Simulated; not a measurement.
# IRb2HoN4, a composed functional +U: a self-consistent calculation at fixed positions

Program: an electronic-structure code (development build), plane waves with its own PAW datasets. The cell is a known structure type with other elements put in, at an estimated volume. It was generated, and needn't be a real material.

## Input

Lengths are in Å, energies in eV and positions fractional. Keys for the starting density, mixing and convergence are left out.

```yaml
crystal:
  lattice:
    - [4.105543, 0.0, 0.0]
    - [0.0, 4.105543, 0.0]
    - [0.0, 0.0, 10.069247]
  atoms:
    - { symbol: I, position: [0.0, 0.0, 0.5] }
    - { symbol: Rb, position: [0.5, 0.5, 0.7416] }
    - { symbol: Rb, position: [0.5, 0.5, 0.2584] }
    - { symbol: Ho, position: [0.0, 0.0, 0.0] }
    - { symbol: "N", position: [0.5, 0.0, 0.858] }
    - { symbol: "N", position: [0.0, 0.5, 0.858] }
    - { symbol: "N", position: [0.5, 0.0, 0.142] }
    - { symbol: "N", position: [0.0, 0.5, 0.142] }
kpoints:
  mp_grid: { grid: [5, 5, 2], shift: [0.0, 0.0, 0.0] }
magnetization:
  spin_polarized: false
scf:
  occupations: { method: fermi_dirac }
hamiltonian:
  pseudopotentials: { kind: paw }
  xc: { exchange: r2scan, correlation: pbesol }
  hubbard:
    projectors: all-electron-ortho-atomic
    sites: [{ species: I, l: p, u_eff: 5.67 }]
basis:
  ecutwfc: 500
```

## Result

- Free energy: -26978.2045 eV per cell, -3372.2756 eV per atom (its zero depends on the PAW datasets)
- Energy extrapolated to zero smearing: -26978.0325 eV per cell
- Valence electrons: 76
- k-points at the start of the run: 26 (the crystal's symmetry wasn't imposed)
- Spin: not polarised

Electrons near each atom are the smooth valence density's integral over a sphere (radii in Å: I 1.40, Rb 1.40, Ho 1.40, N 1.02). The spheres may overlap, only waves up to 11 Å⁻¹ are summed, and the values aren't ionic charges.

| Atom | Electrons |
|---|---|
| I 1 | 15.19 |
| Rb 2 | 7.67 |
| Rb 3 | 7.67 |
| Ho 4 | 18.78 |
| N 5 | 4.43 |
| N 6 | 4.43 |
| N 7 | 4.43 |
| N 8 | 4.43 |

Eigenvalues of the Hubbard occupation matrices (for one spin):

- I 1 5p: 0.94 0.95 0.95

Long-wave Fourier components of the smooth valence density, as its integral over the cell times exp(-iG·r), in electrons:

| h k l | d, Å | Re | Im |
|---|---|---|---|
| 0 0 1 | 10.069 | 14.9 | 0.00 |
| 0 0 2 | 5.035 | 14.7 | 0.00 |
| 0 1 0 | 4.106 | 17.4 | 0.00 |
| 1 0 0 | 4.106 | 17.4 | 0.00 |
| 0 1 1 | 3.802 | 3.86 | 0.00 |
| 0 1 -1 | 3.802 | 3.87 | 0.00 |
| 1 0 1 | 3.802 | 3.87 | 0.00 |
| 1 0 -1 | 3.802 | 3.86 | 0.00 |
| 0 0 3 | 3.356 | -8.15 | 0.00 |
| 0 1 2 | 3.182 | 33.5 | 0.00 |
| 0 1 -2 | 3.182 | 33.5 | 0.00 |
| 1 0 2 | 3.182 | 33.5 | 0.00 |
| 1 0 -2 | 3.182 | 33.5 | 0.00 |
| 1 1 0 | 2.903 | 18.0 | 0.00 |

This state isn't known to be the ground state.
